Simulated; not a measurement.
# Ge2Ho6Fe, PBE: a self-consistent calculation at fixed positions

Program: an electronic-structure code (development build), plane waves with its own PAW datasets. The cell is a known structure type with other elements put in, then strained and with its atoms displaced. It was generated, and needn't be a real material.

## Input

Lengths are in Å, energies in eV and positions fractional. Keys for the starting density, mixing and convergence are left out.

```yaml
crystal:
  lattice:
    - [7.77461, -0.101263, -0.10033]
    - [-3.975002, 6.850956, 0.029335]
    - [-0.051375, -0.012316, 3.917355]
  atoms:
    - { symbol: Ge, position: [0.339228, 0.686759, 0.966574] }
    - { symbol: Ge, position: [0.655588, 0.315643, 0.009946] }
    - { symbol: Ho, position: [0.610245, 0.977084, 0.487941] }
    - { symbol: Ho, position: [0.381211, 0.38026, 0.515239] }
    - { symbol: Ho, position: [0.997257, 0.57538, 0.499795] }
    - { symbol: Fe, position: [0.976013, 0.984027, 0.43971] }
    - { symbol: Ho, position: [0.234242, 0.987923, 0.935739] }
    - { symbol: Ho, position: [0.730744, 0.754197, 0.003367] }
    - { symbol: Ho, position: [0.997384, 0.225552, 0.992864] }
kpoints:
  mp_grid: { grid: [3, 3, 5], shift: [0.5, 0.5, 0.0] }
magnetization:
  spin_polarized: false
scf:
  occupations: { method: fermi_dirac, width: 0.0174 }
  lower_state_search: "off"
hamiltonian:
  pseudopotentials: { kind: paw }
  xc: pbe
basis:
  ecutwfc: 420
```

## Result

- Free energy: -80972.8534 eV per cell, -8996.9837 eV per atom (its zero depends on the PAW datasets)
- Energy extrapolated to zero smearing: -80972.7328 eV per cell
- Valence electrons: 170
- k-points at the start of the run: 23
- Spin: not polarised

Electrons near each atom are the smooth valence density's integral over a sphere (radii in Å: Ge 1.40, Ho 1.40, Fe 1.40). The spheres may overlap, only waves up to 11 Å⁻¹ are summed, and the values aren't ionic charges.

| Atom | Electrons |
|---|---|
| Ge 1 | 13.08 |
| Ge 2 | 12.95 |
| Ho 3 | 19.09 |
| Ho 4 | 19.01 |
| Ho 5 | 18.99 |
| Fe 6 | 15.91 |
| Ho 7 | 19.12 |
| Ho 8 | 19.23 |
| Ho 9 | 19.21 |

Long-wave Fourier components of the smooth valence density, as its integral over the cell times exp(-iG·r), in electrons:

| h k l | d, Å | Re | Im |
|---|---|---|---|
| 1 -1 0 | 6.824 | 11.9 | 8.08 |
| 0 1 0 | 6.798 | 15.1 | 1.65 |
| 1 0 0 | 6.672 | 9.66 | 1.86 |
| 1 -2 0 | 3.960 | 10.5 | 10.4 |
| 0 0 1 | 3.916 | 8.74 | 3.67 |
| 2 -1 0 | 3.885 | -7.77 | -1.63 |
| 1 1 0 | 3.871 | -2.25 | 1.77 |
| 1 -1 -1 | 3.426 | -1.72 | 1.69 |
| 1 0 -1 | 3.416 | -11.8 | 4.21 |
| 2 -2 0 | 3.412 | 10.9 | 5.90 |
| 0 1 -1 | 3.403 | 6.40 | 2.54 |
| 0 2 0 | 3.399 | 7.14 | 8.12 |
| 0 1 1 | 3.384 | 5.36 | -0.28 |
| 1 -1 1 | 3.368 | 5.99 | -5.06 |

This state isn't known to be the ground state.
